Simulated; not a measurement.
# PrFe2Si2, r2SCAN +U: a self-consistent calculation at fixed positions

Program: an electronic-structure code (development build), plane waves with its own PAW datasets. The cell is a known structure type with other elements put in, at an estimated volume. It was generated, and needn't be a real material.

## Input

Lengths are in Å, energies in eV and positions fractional. Keys for the starting density, mixing and convergence are left out.

```yaml
crystal:
  lattice:
    - [0.0, 3.94828, 0.0]
    - [3.94828, 0.0, 0.0]
    - [1.97414, 1.97414, -4.978469]
  atoms:
    - { symbol: Pr, position: [0.0, 0.0, 0.0] }
    - { symbol: Fe, position: [0.75, 0.25, 0.5] }
    - { symbol: Fe, position: [0.25, 0.75, 0.5] }
    - { symbol: Si, position: [0.378, 0.378, 0.244] }
    - { symbol: Si, position: [0.622, 0.622, 0.756] }
kpoints:
  mp_grid: { grid: [5, 5, 4], shift: [0.0, 0.0, 0.0] }
magnetization:
  spin_polarized: false
scf:
  occupations: { method: fermi_dirac }
hamiltonian:
  pseudopotentials: { kind: paw }
  xc: r2scan
  hubbard:
    projectors: all-electron-ortho-atomic
    sites:
      - { species: Fe, l: d, u_eff: 2.92 }
      - { species: Pr, l: f, u_eff: 3.95 }
basis:
  ecutwfc: 500
```

## Result

- Free energy: -17192.1796 eV per cell, -3438.4359 eV per atom (its zero depends on the PAW datasets)
- Energy extrapolated to zero smearing: -17192.1272 eV per cell
- Valence electrons: 53
- k-points at the start of the run: 51 (the crystal's symmetry wasn't imposed)
- Spin: not polarised

Electrons near each atom are the smooth valence density's integral over a sphere (radii in Å: Pr 1.40, Fe 1.40, Si 1.40). The spheres may overlap, only waves up to 11 Å⁻¹ are summed, and the values aren't ionic charges.

| Atom | Electrons |
|---|---|
| Pr 1 | 10.46 |
| Fe 2 | 16.04 |
| Fe 3 | 16.04 |
| Si 4 | 3.84 |
| Si 5 | 3.84 |

Eigenvalues of the Hubbard occupation matrices (for one spin):

- Pr 1 4f: 0.01 0.01 0.01 0.01 0.02 0.02 0.98
- Fe 2 3d: 0.51 0.52 0.79 0.80 0.89
- Fe 3 3d: 0.51 0.52 0.79 0.80 0.89

Long-wave Fourier components of the smooth valence density, as its integral over the cell times exp(-iG·r), in electrons:

| h k l | d, Å | Re | Im |
|---|---|---|---|
| 0 0 1 | 4.979 | -18.8 | 0.00 |
| 0 1 0 | 3.670 | 4.65 | 0.00 |
| 0 1 1 | 3.670 | 4.65 | 0.00 |
| 1 0 0 | 3.670 | 4.65 | 0.00 |
| 1 0 1 | 3.670 | 4.65 | 0.00 |
| 1 1 1 | 2.792 | -15.3 | 0.00 |
| 1 -1 0 | 2.792 | -15.4 | 0.00 |
| 0 1 2 | 2.541 | 4.98 | 0.00 |
| 0 1 -1 | 2.541 | 4.98 | 0.00 |
| 1 0 2 | 2.541 | 5.01 | 0.00 |
| 1 0 -1 | 2.541 | 5.01 | 0.00 |
| 0 0 2 | 2.489 | 23.1 | 0.00 |
| 1 1 0 | 2.435 | 23.8 | 0.00 |
| 1 1 2 | 2.435 | 23.8 | 0.00 |

This state isn't known to be the ground state.
